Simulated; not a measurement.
# PbI2, r2SCAN: a self-consistent calculation at fixed positions

Program: an electronic-structure code (development build), plane waves with its own PAW datasets. The cell matches entry 9009114 of the Crystallography Open Database, at 1.040 times its volume per atom.

## Input

Lengths are in Å, energies in eV and positions fractional. Keys for the starting density, mixing and convergence are left out.

```yaml
crystal:
  lattice:
    - [4.61535467, 0.0, 0.0]
    - [-2.30767733, 3.99701873, 0.0]
    - [0.0, 0.0, 7.06944666]
  atoms:
    - { symbol: Pb, position: [0.0, 0.0, 0.0] }
    - { symbol: I, position: [0.33333, 0.66667, 0.265] }
    - { symbol: I, position: [0.66667, 0.33333, 0.735] }
kpoints:
  mp_grid: { grid: [5, 5, 3], shift: [0.0, 0.0, 0.5] }
magnetization:
  spin_polarized: false
scf:
  occupations: { method: gaussian, width: 0.0192 }
  lower_state_search: "off"
hamiltonian:
  pseudopotentials: { kind: paw }
  xc: r2scan
basis:
  ecutwfc: 500
```

## Result

- Free energy: -26979.1955 eV per cell, -8993.0652 eV per atom (its zero depends on the PAW datasets)
- Energy extrapolated to zero smearing: -26979.1955 eV per cell
- Valence electrons: 48
- k-points at the start of the run: 12
- Spin: not polarised

Electrons near each atom are the smooth valence density's integral over a sphere (radii in Å: Pb 1.40, I 1.40). The spheres may overlap, only waves up to 11 Å⁻¹ are summed, and the values aren't ionic charges.

| Atom | Electrons |
|---|---|
| Pb 1 | 11.80 |
| I 2 | 15.08 |
| I 3 | 15.08 |

Long-wave Fourier components of the smooth valence density, as its integral over the cell times exp(-iG·r), in electrons:

| h k l | d, Å | Re | Im |
|---|---|---|---|
| 0 0 1 | 7.069 | 9.19 | 0.00 |
| 0 1 0 | 3.997 | -3.03 | 0.00 |
| 1 0 0 | 3.997 | -3.03 | 0.00 |
| 1 -1 0 | 3.997 | -3.03 | 0.00 |
| 0 0 2 | 3.535 | -14.0 | 0.00 |
| 0 1 1 | 3.479 | 29.1 | 0.00 |
| 0 1 -1 | 3.479 | -10.1 | 0.00 |
| 1 -1 1 | 3.479 | 29.1 | 0.00 |
| 1 -1 -1 | 3.479 | -10.1 | 0.00 |
| 1 0 1 | 3.479 | -10.1 | 0.00 |
| 1 0 -1 | 3.479 | 29.1 | 0.00 |
| 0 1 2 | 2.648 | 12.5 | 0.00 |
| 0 1 -2 | 2.648 | 18.2 | 0.00 |
| 1 -1 2 | 2.648 | 12.5 | 0.00 |

This state isn't known to be the ground state.
